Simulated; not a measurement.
# LuBe, HSE06: a self-consistent calculation at fixed positions

Program: an electronic-structure code (development build), plane waves with its own PAW datasets. The cell is a known structure type with other elements put in, then strained and with its atoms displaced. It was generated, and needn't be a real material.

## Input

Lengths are in Å, energies in eV and positions fractional. Keys for the starting density, mixing and convergence are left out.

```yaml
crystal:
  lattice:
    - [3.331635, 0.007719, -0.042085]
    - [0.007719, 3.29278, -0.002701]
    - [-0.042085, -0.002701, 3.306153]
  atoms:
    - { symbol: Lu, position: [0.996291, 0.998265, 0.988239] }
    - { symbol: Be, position: [0.501129, 0.489489, 0.497939] }
kpoints:
  mp_grid: { grid: [4, 4, 4], shift: [0, 0, 0] }
magnetization:
  spin_polarized: false
scf:
  occupations: { method: fermi_dirac }
hamiltonian:
  pseudopotentials: { kind: paw }
  xc: hse06
basis:
  ecutwfc: 420
```

## Result

The hybrid ran on the mesh above. Its free energy and density were then corrected to a 5×6×5 mesh, by adding the change that a PBE run showed between the two meshes.

- Free energy: -14824.9227 eV per cell, -7412.4613 eV per atom (its zero depends on the PAW datasets)
- Valence electrons: 27
- k-points at the start of the run: 36
- Spin: not polarised

Electrons near each atom are the smooth valence density's integral over a sphere (radii in Å: Lu 1.40, Be 1.31). The spheres may overlap, only waves up to 11 Å⁻¹ are summed, and the values aren't ionic charges.

| Atom | Electrons |
|---|---|
| Lu 1 | 22.90 |
| Be 2 | 1.75 |

Long-wave Fourier components of the smooth valence density, as its integral over the cell times exp(-iG·r), in electrons:

| h k l | d, Å | Re | Im |
|---|---|---|---|
| 1 0 0 | 3.331 | 17.4 | 0.43 |
| 0 0 1 | 3.305 | 17.3 | 1.33 |
| 0 1 0 | 3.293 | 17.3 | 0.14 |
| 1 0 -1 | 2.377 | 14.8 | -0.74 |
| 1 1 0 | 2.347 | 14.7 | 0.51 |
| 1 -1 0 | 2.336 | 14.6 | 0.16 |
| 0 1 -1 | 2.335 | 14.6 | -0.89 |
| 0 1 1 | 2.331 | 14.5 | 1.23 |
| 1 0 1 | 2.317 | 14.4 | 1.39 |
| 1 1 -1 | 1.931 | 12.3 | -0.48 |
| 1 -1 -1 | 1.923 | 12.2 | -0.75 |
| 1 1 1 | 1.897 | 12.0 | 1.30 |
| 1 -1 1 | 1.893 | 12.0 | 1.03 |
| 2 0 0 | 1.665 | 10.0 | 0.47 |

This state isn't known to be the ground state.
